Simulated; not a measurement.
# Cd4Sn4Na7S16, a composed functional: a self-consistent calculation at fixed positions

Program: an electronic-structure code (development build), plane waves with its own PAW datasets. The cell is a crystal's, with a point defect. It was generated, and needn't be a real material. It carries a charge of +1 e.

## Input

Lengths are in Å, energies in eV and positions fractional. Keys for the starting density, mixing and convergence are left out.

```yaml
crystal:
  lattice:
    - [9.396295, 4.87732, 4.860622]
    - [0.002002, -5.061986, 5.028421]
    - [9.213833, -4.701495, -4.647285]
  atoms:
    - { symbol: Cd, position: [0.996959, 0.744816, 0.248338] }
    - { symbol: Cd, position: [0.010768, 0.263561, 0.76815] }
    - { symbol: Cd, position: [0.487487, 0.232981, 0.271378] }
    - { symbol: Cd, position: [0.510243, 0.750843, 0.748366] }
    - { symbol: Sn, position: [0.095738, 0.753191, 0.881679] }
    - { symbol: Sn, position: [0.122811, 0.241991, 0.347038] }
    - { symbol: Sn, position: [0.62902, 0.229568, 0.887785] }
    - { symbol: Sn, position: [0.616681, 0.766436, 0.389017] }
    - { symbol: Na, position: [0.392624, 0.203748, 0.620957] }
    - { symbol: Na, position: [0.398957, 0.675571, 0.131469] }
    - { symbol: Na, position: [0.907458, 0.734301, 0.596306] }
    - { symbol: Na, position: [0.272246, 0.704488, 0.481152] }
    - { symbol: Na, position: [0.267607, 0.217226, 0.973048] }
    - { symbol: Na, position: [0.749606, 0.199732, 0.474358] }
    - { symbol: Na, position: [0.763376, 0.732976, 0.972994] }
    - { symbol: S, position: [0.299437, 0.63221, 0.919707] }
    - { symbol: S, position: [0.316934, 0.17072, 0.407385] }
    - { symbol: S, position: [0.803802, 0.119941, 0.912573] }
    - { symbol: S, position: [0.805719, 0.625, 0.43585] }
    - { symbol: S, position: [0.066044, 0.602719, 0.699188] }
    - { symbol: S, position: [0.063361, 0.121204, 0.214811] }
    - { symbol: S, position: [0.574952, 0.079344, 0.704614] }
    - { symbol: S, position: [0.57052, 0.622218, 0.192962] }
    - { symbol: S, position: [0.167699, 0.623477, 0.345435] }
    - { symbol: S, position: [0.163622, 0.089282, 0.806418] }
    - { symbol: S, position: [0.649992, 0.106137, 0.321688] }
    - { symbol: S, position: [0.673867, 0.610649, 0.824816] }
    - { symbol: S, position: [0.456551, 0.187669, 0.061121] }
    - { symbol: S, position: [0.471542, 0.666647, 0.551795] }
    - { symbol: S, position: [0.971257, 0.646124, 0.05511] }
    - { symbol: S, position: [0.936388, 0.175561, 0.561037] }
kpoints:
  mp_grid: { grid: [2, 3, 2], shift: [0.0, 0.0, 0.5] }
magnetization:
  spin_polarized: false
scf:
  occupations: { method: gaussian, width: 0.0263 }
  lower_state_search: "off"
hamiltonian:
  pseudopotentials: { kind: paw }
  xc: { exchange: { slater: 0.34, b88: 0.66 }, correlation: pbe }
total_charge: 1
basis:
  ecutwfc: 420
```

## Result

- Free energy: -81239.1525 eV per cell, -2620.6178 eV per atom (its zero depends on the PAW datasets)
- Energy extrapolated to zero smearing: -81239.1432 eV per cell
- Valence electrons: 294
- k-points at the start of the run: 6
- Spin: not polarised

Electrons near each atom are the smooth valence density's integral over a sphere (radii in Å: Cd 1.40, Sn 1.40, Na 1.40, S 1.32). The spheres may overlap, only waves up to 11 Å⁻¹ are summed, and the values aren't ionic charges.

| Atom | Electrons |
|---|---|
| Cd 1 | 18.64 |
| Cd 2 | 18.74 |
| Cd 3 | 19.05 |
| Cd 4 | 18.74 |
| Sn 5 | 12.35 |
| Sn 6 | 12.43 |
| Sn 7 | 12.28 |
| Sn 8 | 12.30 |
| Na 9 | 8.19 |
| Na 10 | 8.33 |
| Na 11 | 8.26 |
| Na 12 | 8.39 |
| Na 13 | 8.23 |
| Na 14 | 8.34 |
| Na 15 | 8.35 |
| S 16 | 5.10 |
| S 17 | 5.42 |
| S 18 | 5.29 |
| S 19 | 5.14 |
| S 20 | 5.25 |
| S 21 | 5.55 |
| S 22 | 5.24 |
| S 23 | 5.15 |
| S 24 | 5.17 |
| S 25 | 5.30 |
| S 26 | 5.30 |
| S 27 | 5.15 |
| S 28 | 5.30 |
| S 29 | 5.45 |
| S 30 | 5.44 |
| S 31 | 5.07 |

Long-wave Fourier components of the smooth valence density, as the integral over the cell of the density times exp(-iG·r), in electrons:

| h k l | d, Å | Re | Im |
|---|---|---|---|
| 1 0 0 | 11.072 | -6.88 | -3.93 |
| 0 0 1 | 10.778 | -7.34 | 4.07 |
| 1 0 1 | 9.302 | -4.93 | 2.48 |
| 0 1 0 | 7.135 | 1.27 | 8.34 |
| 1 0 -1 | 6.746 | 10.5 | -9.33 |
| 1 -1 0 | 6.010 | 4.26 | -2.73 |
| 1 1 0 | 5.985 | -16.7 | 13.0 |
| 0 1 1 | 5.968 | -1.94 | 4.03 |
| 0 1 -1 | 5.931 | -4.32 | 0.09 |
| 2 0 1 | 5.696 | 0.98 | -8.39 |
| 1 1 1 | 5.666 | 47.3 | 17.2 |
| 1 -1 1 | 5.656 | -31.4 | -32.3 |
| 1 0 2 | 5.575 | -9.47 | 14.7 |
| 2 0 0 | 5.536 | 55.5 | -28.0 |

This state isn't known to be the ground state.
